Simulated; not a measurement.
# MnTaSr2O6, r2SCAN: a self-consistent calculation at fixed positions

Program: an electronic-structure code (development build), plane waves with its own PAW datasets. The cell is a known structure type with other elements put in, at an estimated volume. It was generated, and needn't be a real material.

## Input

Lengths are in Å, energies in eV and positions fractional. Keys for the starting density, mixing and convergence are left out.

```yaml
crystal:
  lattice:
    - [0.0, 3.98594927, 3.98594927]
    - [3.98594927, 0.0, 3.98594927]
    - [3.98594927, 3.98594927, 0.0]
  atoms:
    - { symbol: Mn, position: [0.0, 0.0, 0.0], spin: 0.46 }
    - { symbol: Ta, position: [0.5, 0.5, 0.5] }
    - { symbol: Sr, position: [0.25, 0.25, 0.25] }
    - { symbol: Sr, position: [0.75, 0.75, 0.75] }
    - { symbol: O, position: [0.74962686, 0.25037314, 0.25037314] }
    - { symbol: O, position: [0.25037314, 0.74962686, 0.74962686] }
    - { symbol: O, position: [0.25037314, 0.74962686, 0.25037314] }
    - { symbol: O, position: [0.74962686, 0.25037314, 0.74962686] }
    - { symbol: O, position: [0.25037314, 0.25037314, 0.74962686] }
    - { symbol: O, position: [0.74962686, 0.74962686, 0.25037314] }
kpoints:
  mp_grid: { grid: [4, 4, 4], shift: [0.0, 0.0, 0.0] }
magnetization:
  spin_polarized: true
scf:
  occupations: { method: gaussian, width: 0.0164 }
hamiltonian:
  pseudopotentials: { kind: paw }
  xc: r2scan
basis:
  ecutwfc: 500
```

## Result

- Free energy: -24384.5940 eV per cell, -2438.4594 eV per atom (its zero depends on the PAW datasets)
- Valence electrons: 84
- Spin: collinear
- Total spin moment of the cell: about 4.0 μB

Electrons near each atom are the smooth valence density's integral over a sphere (radii in Å: Mn 1.40, Ta 1.40, Sr 1.40, O 0.95). The spheres may overlap, only waves up to 11 Å⁻¹ are summed, and the values aren't ionic charges. The spin moments are the program's own, from other spheres that don't overlap.

| Atom | Electrons | Spin moment, μB |
|---|---|---|
| Mn 1 | 14.95 | 3.36 |
| Ta 2 | 11.91 | 0.04 |
| Sr 3 | 8.00 | 0.00 |
| Sr 4 | 8.00 | 0.00 |
| O 5 | 5.77 | -0.01 |
| O 6 | 5.77 | -0.01 |
| O 7 | 5.78 | 0.03 |
| O 8 | 5.78 | 0.03 |
| O 9 | 5.78 | 0.03 |
| O 10 | 5.78 | 0.03 |

Long-wave Fourier components of the smooth valence density, as its integral over the cell times exp(-iG·r), in electrons:

| h k l | d, Å | Re | Im |
|---|---|---|---|
| 0 0 1 | 4.603 | 3.11 | 0.00 |
| 0 1 0 | 4.603 | 3.11 | 0.00 |
| 1 0 0 | 4.603 | 3.11 | 0.00 |
| 1 1 1 | 4.603 | 3.11 | 0.00 |
| 0 1 1 | 3.986 | 18.3 | 0.00 |
| 1 0 1 | 3.986 | 18.2 | 0.00 |
| 1 1 0 | 3.986 | 18.2 | 0.00 |
| 0 1 -1 | 2.818 | 15.6 | 0.00 |
| 1 0 -1 | 2.818 | 15.6 | 0.00 |
| 1 1 2 | 2.818 | 15.6 | 0.00 |
| 1 2 1 | 2.818 | 15.6 | 0.00 |
| 1 -1 0 | 2.818 | 15.6 | 0.00 |
| 2 1 1 | 2.818 | 15.6 | 0.00 |
| 0 1 2 | 2.404 | 4.05 | 0.00 |

This state isn't known to be the ground state.
